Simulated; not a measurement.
# Br6Ir2, PBE: a self-consistent calculation at fixed positions

Program: an electronic-structure code (development build), plane waves with its own PAW datasets. The cell matches entry 1527188 of the Crystallography Open Database, at 1.044 times its volume per atom.

## Input

Lengths are in Å, energies in eV and positions fractional. Keys for the starting density, mixing and convergence are left out.

```yaml
crystal:
  lattice:
    - [6.391593, 0.0, 0.0]
    - [3.195796, -5.569817, 0.0]
    - [2.062242, 0.0, -6.092619]
  atoms:
    - { symbol: Br, position: [0.419, 0.656, 0.228] }
    - { symbol: Br, position: [0.925, 0.656, 0.772] }
    - { symbol: Br, position: [0.581, 0.344, 0.772] }
    - { symbol: Br, position: [0.075, 0.344, 0.228] }
    - { symbol: Ir, position: [0.167, 0.666, 0.0] }
    - { symbol: Ir, position: [0.833, 0.334, 0.0] }
    - { symbol: Br, position: [0.233, 0.0, 0.774] }
    - { symbol: Br, position: [0.767, 0.0, 0.226] }
kpoints:
  mp_grid: { grid: [4, 3, 3], shift: [0.0, 0.5, 0.5] }
magnetization:
  spin_polarized: false
scf:
  occupations: { method: methfessel_paxton, width: 0.09 }
  lower_state_search: "off"
hamiltonian:
  pseudopotentials: { kind: paw }
  xc: pbe
basis:
  ecutwfc: 420
```

## Result

- Free energy: -40571.9123 eV per cell, -5071.4890 eV per atom (its zero depends on the PAW datasets)
- Energy extrapolated to zero smearing: -40571.9123 eV per cell
- Valence electrons: 76
- k-points at the start of the run: 19
- Spin: not polarised

Electrons near each atom are the smooth valence density's integral over a sphere (radii in Å: Br 1.40, Ir 1.40). The spheres may overlap, only waves up to 11 Å⁻¹ are summed, and the values aren't ionic charges.

| Atom | Electrons |
|---|---|
| Br 1 | 6.13 |
| Br 2 | 6.13 |
| Br 3 | 6.13 |
| Br 4 | 6.13 |
| Ir 5 | 15.95 |
| Ir 6 | 15.95 |
| Br 7 | 6.11 |
| Br 8 | 6.11 |

Long-wave Fourier components of the smooth valence density, as its integral over the cell times exp(-iG·r), in electrons:

| h k l | d, Å | Re | Im |
|---|---|---|---|
| 0 0 1 | 6.093 | 34.2 | 0.00 |
| 0 1 0 | 5.570 | -15.6 | 0.00 |
| 1 0 0 | 5.319 | 15.3 | 0.00 |
| 1 1 0 | 5.319 | 15.3 | 0.00 |
| 1 0 1 | 4.720 | 13.9 | 0.00 |
| 1 1 1 | 4.720 | 13.9 | 0.00 |
| 0 1 1 | 4.111 | -12.5 | 0.00 |
| 0 1 -1 | 4.111 | -12.5 | 0.00 |
| 1 0 -1 | 3.543 | 11.0 | 0.00 |
| 1 1 -1 | 3.543 | 11.0 | 0.00 |
| 1 2 0 | 3.165 | -20.5 | 0.00 |
| 1 -1 0 | 3.165 | -20.5 | 0.00 |
| 2 1 1 | 3.142 | 19.0 | 0.00 |
| 0 0 2 | 3.046 | 3.59 | 0.00 |

This state isn't known to be the ground state.
